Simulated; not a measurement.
# ReO3, a composed functional: a self-consistent calculation at fixed positions

Program: an electronic-structure code (development build), plane waves with its own PAW datasets. The cell matches entry 1010031 of the Crystallography Open Database, at 0.987 times its volume per atom.

## Input

Lengths are in Å, energies in eV and positions fractional. Keys for the starting density, mixing and convergence are left out.

```yaml
crystal:
  lattice:
    - [3.717581, 0.0, 0.0]
    - [0.0, 3.717581, 0.0]
    - [0.0, 0.0, 3.717581]
  atoms:
    - { symbol: Re, position: [0.0, 0.0, 0.0] }
    - { symbol: O, position: [0.5, 0.0, 0.0] }
    - { symbol: O, position: [0.0, 0.5, 0.0] }
    - { symbol: O, position: [0.0, 0.0, 0.5] }
kpoints:
  mp_grid: { grid: [3, 3, 3], shift: [0, 0, 0] }
magnetization:
  spin_polarized: false
scf:
  occupations: { method: gaussian, width: 0.237 }
hamiltonian:
  pseudopotentials: { kind: paw }
  xc:
    exchange: pbe
    correlation: pbe
    exx: { coeff: 0.258, omega: 0.276 }
basis:
  ecutwfc: 420
```

## Result

The hybrid ran on the mesh above. Its free energy and density were then corrected to a 5×5×5 mesh, by adding the change that a PBE run showed between the two meshes.

- Free energy: -12569.4190 eV per cell, -3142.3548 eV per atom (its zero depends on the PAW datasets)
- Valence electrons: 33
- k-points at the start of the run: 4
- Spin: not polarised

Electrons near each atom are the smooth valence density's integral over a sphere (radii in Å: Re 1.40, O 0.95). The spheres may overlap, only waves up to 11 Å⁻¹ are summed, and the values aren't ionic charges.

| Atom | Electrons |
|---|---|
| Re 1 | 15.13 |
| O 2 | 5.87 |
| O 3 | 5.87 |
| O 4 | 5.87 |

Long-wave Fourier components of the smooth valence density, as its integral over the cell times exp(-iG·r), in electrons:

| h k l | d, Å | Re | Im |
|---|---|---|---|
| 0 0 1 | 3.718 | 14.5 | 0.00 |
| 0 1 0 | 3.718 | 14.5 | 0.00 |
| 1 0 0 | 3.718 | 14.5 | 0.00 |
| 0 1 1 | 2.629 | 2.75 | 0.00 |
| 0 1 -1 | 2.629 | 2.75 | 0.00 |
| 1 0 1 | 2.629 | 2.75 | 0.00 |
| 1 0 -1 | 2.629 | 2.75 | 0.00 |
| 1 1 0 | 2.629 | 2.75 | 0.00 |
| 1 -1 0 | 2.629 | 2.75 | 0.00 |
| 1 1 1 | 2.146 | -4.82 | 0.00 |
| 1 1 -1 | 2.146 | -4.82 | 0.00 |
| 1 -1 1 | 2.146 | -4.82 | 0.00 |
| 1 -1 -1 | 2.146 | -4.82 | 0.00 |
| 0 0 2 | 1.859 | 12.1 | 0.00 |

This state isn't known to be the ground state.
